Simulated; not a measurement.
# Eu2Nb2O6, PBE: a self-consistent calculation at fixed positions

Program: an electronic-structure code (development build), plane waves with its own PAW datasets. The cell is strained, with displaced atoms. It was generated, and needn't be a real material.

## Input

Lengths are in Å, energies in eV and positions fractional. Keys for the starting density, mixing and convergence are left out.

```yaml
crystal:
  lattice:
    - [-2.961228, 3.913371, 2.753454]
    - [5.84095, -0.159401, 0.143422]
    - [2.735883, 3.765267, -2.769379]
  atoms:
    - { symbol: Eu, position: [0.256923, 0.001674, 0.241686] }
    - { symbol: Eu, position: [0.745282, 0.008757, 0.750692] }
    - { symbol: Nb, position: [0.508926, 0.501417, 0.49747] }
    - { symbol: Nb, position: [0.009589, 0.504068, 0.011513] }
    - { symbol: O, position: [0.721342, 0.477053, 0.768091] }
    - { symbol: O, position: [0.281802, 0.549886, 0.198494] }
    - { symbol: O, position: [0.227986, 0.503877, 0.726337] }
    - { symbol: O, position: [0.774521, 0.008201, 0.262713] }
    - { symbol: O, position: [0.78651, 0.51711, 0.255807] }
    - { symbol: O, position: [0.243261, 0.013477, 0.732386] }
kpoints:
  mp_grid: { grid: [4, 4, 4], shift: [0.5, 0.0, 0.5] }
magnetization:
  spin_polarized: false
scf:
  occupations: { method: fermi_dirac }
  lower_state_search: "off"
hamiltonian:
  pseudopotentials: { kind: paw }
  xc: pbe
basis:
  ecutwfc: 420
```

## Result

- Free energy: -30040.4417 eV per cell, -3004.0442 eV per atom (its zero depends on the PAW datasets)
- Energy extrapolated to zero smearing: -30039.6432 eV per cell
- Valence electrons: 96
- k-points at the start of the run: 32
- Spin: not polarised

Electrons near each atom are the smooth valence density's integral over a sphere (radii in Å: Eu 1.40, Nb 1.40, O 0.95). The spheres may overlap, only waves up to 11 Å⁻¹ are summed, and the values aren't ionic charges.

| Atom | Electrons |
|---|---|
| Eu 1 | 14.76 |
| Eu 2 | 14.77 |
| Nb 3 | 12.22 |
| Nb 4 | 12.54 |
| O 5 | 5.83 |
| O 6 | 5.90 |
| O 7 | 5.75 |
| O 8 | 5.71 |
| O 9 | 5.81 |
| O 10 | 5.72 |

Long-wave Fourier components of the smooth valence density, as its integral over the cell times exp(-iG·r), in electrons:

| h k l | d, Å | Re | Im |
|---|---|---|---|
| 1 -1 0 | 4.772 | -2.26 | -0.20 |
| 0 0 1 | 4.559 | 0.99 | -0.60 |
| 1 0 0 | 4.550 | 0.04 | -0.16 |
| 0 1 1 | 4.519 | 2.05 | 0.96 |
| 0 1 0 | 4.166 | -3.51 | 0.34 |
| 1 -1 -1 | 3.963 | -3.68 | 0.24 |
| 1 0 1 | 3.835 | 3.13 | -3.12 |
| 1 -2 -1 | 2.914 | 23.0 | 0.35 |
| 1 -1 1 | 2.882 | -23.2 | 1.07 |
| 1 0 -1 | 2.830 | 21.6 | -0.35 |
| 2 -1 0 | 2.808 | -22.5 | 1.63 |
| 1 1 1 | 2.764 | -21.6 | 1.19 |
| 0 1 2 | 2.706 | -21.4 | 2.35 |
| 1 -2 0 | 2.542 | 2.62 | 0.58 |

This state isn't known to be the ground state.
